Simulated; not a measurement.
# Co3Se2Sn2, PBE: a self-consistent calculation at fixed positions

Program: an electronic-structure code (development build), plane waves with its own PAW datasets. The cell is a known structure type with other elements put in, at an estimated volume. It was generated, and needn't be a real material.

## Input

Lengths are in Å, energies in eV and positions fractional. Keys for the starting density, mixing and convergence are left out.

```yaml
crystal:
  lattice:
    - [2.737608, 4.741672, 0.0]
    - [-2.737608, 4.741672, 0.0]
    - [0.0, -3.161111, 4.47203]
  atoms:
    - { symbol: Co, position: [0.0, 0.0, 0.5] }
    - { symbol: Co, position: [0.5, 0.0, 0.5] }
    - { symbol: Co, position: [0.0, 0.5, 0.5] }
    - { symbol: Se, position: [0.283, 0.283, 0.849] }
    - { symbol: Se, position: [0.717, 0.717, 0.151] }
    - { symbol: Sn, position: [0.5, 0.5, 0.5] }
    - { symbol: Sn, position: [0.0, 0.0, 0.0] }
kpoints:
  mp_grid: { grid: [4, 4, 4], shift: [0.0, 0.0, 0.0] }
magnetization:
  spin_polarized: false
scf:
  occupations: { method: fermi_dirac }
  lower_state_search: "off"
hamiltonian:
  pseudopotentials: { kind: paw }
  xc: pbe
basis:
  ecutwfc: 420
```

## Result

- Free energy: -38366.3169 eV per cell, -5480.9024 eV per atom (its zero depends on the PAW datasets)
- Energy extrapolated to zero smearing: -38366.2340 eV per cell
- Valence electrons: 111
- k-points at the start of the run: 13
- Spin: not polarised

Electrons near each atom are the smooth valence density's integral over a sphere (radii in Å: Co 1.39, Se 1.40, Sn 1.40). The spheres may overlap, only waves up to 11 Å⁻¹ are summed, and the values aren't ionic charges.

| Atom | Electrons |
|---|---|
| Co 1 | 17.11 |
| Co 2 | 17.11 |
| Co 3 | 17.11 |
| Se 4 | 15.42 |
| Se 5 | 15.42 |
| Sn 6 | 12.24 |
| Sn 7 | 12.25 |

Long-wave Fourier components of the smooth valence density, as its integral over the cell times exp(-iG·r), in electrons:

| h k l | d, Å | Re | Im |
|---|---|---|---|
| 0 0 1 | 4.472 | -28.8 | 0.00 |
| 0 1 0 | 4.471 | 9.29 | 0.00 |
| 1 0 0 | 4.471 | 9.29 | 0.00 |
| 1 1 -1 | 4.471 | 9.29 | 0.00 |
| 0 1 -1 | 3.872 | -17.3 | 0.00 |
| 1 0 -1 | 3.872 | -17.3 | 0.00 |
| 1 1 0 | 3.872 | -17.3 | 0.00 |
| 0 1 1 | 2.738 | 16.7 | 0.00 |
| 1 0 1 | 2.738 | 16.7 | 0.00 |
| 1 1 -2 | 2.738 | 16.7 | 0.00 |
| 1 -1 0 | 2.738 | 23.3 | 0.00 |
| 1 2 -1 | 2.738 | 23.3 | 0.00 |
| 2 1 -1 | 2.738 | 23.3 | 0.00 |
| 0 1 -2 | 2.335 | -4.83 | 0.00 |

This state isn't known to be the ground state.
